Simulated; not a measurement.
# InO6N3, r2SCAN: a self-consistent calculation at fixed positions

Program: an electronic-structure code (development build), plane waves with its own PAW datasets. The cell is a known structure type with other elements put in, at an estimated volume. It was generated, and needn't be a real material.

## Input

Lengths are in Å, energies in eV and positions fractional. Keys for the starting density, mixing and convergence are left out.

```yaml
crystal:
  lattice:
    - [5.186238, 2.994275, 1.332986]
    - [-5.186238, 2.994275, 1.332986]
    - [0.0, -5.988551, 1.332986]
  atoms:
    - { symbol: In, position: [0.2723, 0.2723, 0.2723] }
    - { symbol: O, position: [0.5591, 0.15312, 0.15308] }
    - { symbol: O, position: [0.15308, 0.5591, 0.15312] }
    - { symbol: O, position: [0.15312, 0.15308, 0.5591] }
    - { symbol: O, position: [0.6049, 0.86067, 0.86063] }
    - { symbol: O, position: [0.86063, 0.6049, 0.86067] }
    - { symbol: O, position: [0.86067, 0.86063, 0.6049] }
    - { symbol: "N", position: [0.4255, 0.88584, 0.88586] }
    - { symbol: "N", position: [0.88586, 0.4255, 0.88584] }
    - { symbol: "N", position: [0.88584, 0.88586, 0.4255] }
kpoints:
  mp_grid: { grid: [5, 5, 5], shift: [0.5, 0.5, 0.5] }
magnetization:
  spin_polarized: false
scf:
  occupations: { method: fermi_dirac }
  lower_state_search: "off"
hamiltonian:
  pseudopotentials: { kind: paw }
  xc: r2scan
basis:
  ecutwfc: 500
```

## Result

- Free energy: -10164.6828 eV per cell, -1016.4683 eV per atom (its zero depends on the PAW datasets)
- Energy extrapolated to zero smearing: -10164.6710 eV per cell
- Valence electrons: 64
- k-points at the start of the run: 23
- Spin: not polarised

Electrons near each atom are the smooth valence density's integral over a sphere (radii in Å: In 1.40, O 0.95, N 1.02). The spheres may overlap, only waves up to 11 Å⁻¹ are summed, and the values aren't ionic charges.

| Atom | Electrons |
|---|---|
| In 1 | 11.00 |
| O 2 | 6.07 |
| O 3 | 6.07 |
| O 4 | 6.07 |
| O 5 | 6.00 |
| O 6 | 6.00 |
| O 7 | 6.00 |
| N 8 | 6.24 |
| N 9 | 6.24 |
| N 10 | 6.24 |

Long-wave Fourier components of the smooth valence density, as its integral over the cell times exp(-iG·r), in electrons:

| h k l | d, Å | Re | Im |
|---|---|---|---|
| 0 1 -1 | 5.186 | 7.75 | 0.00 |
| 1 0 -1 | 5.186 | 7.75 | 0.00 |
| 1 -1 0 | 5.186 | 7.75 | 0.00 |
| 0 1 0 | 3.653 | 4.28 | -1.15 |
| 1 0 0 | 3.653 | 4.28 | -1.15 |
| 0 0 1 | 3.653 | 4.28 | -1.15 |
| 1 1 -2 | 2.994 | -6.20 | 2.90 |
| 1 -2 1 | 2.994 | -6.20 | 2.90 |
| 2 -1 -1 | 2.994 | -6.20 | -2.90 |
| 1 1 -1 | 2.987 | -19.5 | -3.03 |
| 1 -1 1 | 2.987 | -19.5 | -3.03 |
| 1 -1 -1 | 2.987 | -19.5 | 3.03 |
| 0 2 -2 | 2.593 | 17.2 | -0.01 |
| 2 0 -2 | 2.593 | 17.2 | 0.01 |

This state isn't known to be the ground state.
